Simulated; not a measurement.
# Rh3Ho3In3, r2SCAN: a self-consistent calculation at fixed positions

Program: an electronic-structure code (development build), plane waves with its own PAW datasets. The cell is strained, with displaced atoms. It was generated, and needn't be a real material.

## Input

Lengths are in Å, energies in eV and positions fractional. Keys for the starting density, mixing and convergence are left out.

```yaml
crystal:
  lattice:
    - [7.319302, -0.015295, 0.00524]
    - [-3.672897, 6.35728, -0.000805]
    - [0.002705, 0.001082, 3.799202]
  atoms:
    - { symbol: Rh, position: [0.301501, 0.671875, 0.011386] }
    - { symbol: Rh, position: [0.670355, 0.312317, 0.948911] }
    - { symbol: Ho, position: [0.387592, 0.992569, 0.461548] }
    - { symbol: Ho, position: [0.613156, 0.588355, 0.514002] }
    - { symbol: Ho, position: [0.99572, 0.433189, 0.541406] }
    - { symbol: In, position: [0.75424, 0.017271, 0.041498] }
    - { symbol: In, position: [0.307604, 0.306862, 0.870223] }
    - { symbol: In, position: [0.03789, 0.809728, 0.916554] }
    - { symbol: Rh, position: [0.978211, 0.036827, 0.457716] }
kpoints:
  mp_grid: { grid: [3, 3, 5], shift: [0.0, 0.0, 0.5] }
magnetization:
  spin_polarized: false
scf:
  occupations: { method: fermi_dirac }
  lower_state_search: standard
hamiltonian:
  pseudopotentials: { kind: paw }
  xc: r2scan
basis:
  ecutwfc: 500
```

## Result

- Free energy: -70068.3955 eV per cell, -7785.3773 eV per atom (its zero depends on the PAW datasets)
- Energy extrapolated to zero smearing: -70067.8394 eV per cell
- Valence electrons: 153
- k-points at the start of the run: 23
- Spin: not polarised

Electrons near each atom are the smooth valence density's integral over a sphere (radii in Å: Rh 1.40, Ho 1.40, In 1.40). The spheres may overlap, only waves up to 11 Å⁻¹ are summed, and the values aren't ionic charges.

| Atom | Electrons |
|---|---|
| Rh 1 | 16.44 |
| Rh 2 | 16.52 |
| Ho 3 | 19.09 |
| Ho 4 | 19.07 |
| Ho 5 | 19.14 |
| In 6 | 11.98 |
| In 7 | 11.79 |
| In 8 | 11.79 |
| Rh 9 | 16.68 |

Long-wave Fourier components of the smooth valence density, as its integral over the cell times exp(-iG·r), in electrons:

| h k l | d, Å | Re | Im |
|---|---|---|---|
| 1 -1 0 | 6.353 | -7.48 | -2.45 |
| 0 1 0 | 6.350 | -0.99 | -2.35 |
| 1 0 0 | 6.330 | 0.54 | -0.39 |
| 0 0 1 | 3.799 | -10.4 | 10.3 |
| 1 -2 0 | 3.671 | 5.70 | -6.41 |
| 2 -1 0 | 3.660 | 0.46 | 23.7 |
| 1 1 0 | 3.658 | 16.4 | -7.47 |
| 1 -1 1 | 3.262 | -2.26 | 4.68 |
| 0 1 1 | 3.261 | 4.75 | -13.9 |
| 1 0 1 | 3.260 | -5.48 | 0.10 |
| 0 1 -1 | 3.259 | -7.13 | 15.1 |
| 1 -1 -1 | 3.259 | -17.0 | -0.55 |
| 1 0 -1 | 3.255 | -9.26 | -5.11 |
| 2 -2 0 | 3.176 | 24.7 | 3.23 |

This state isn't known to be the ground state.
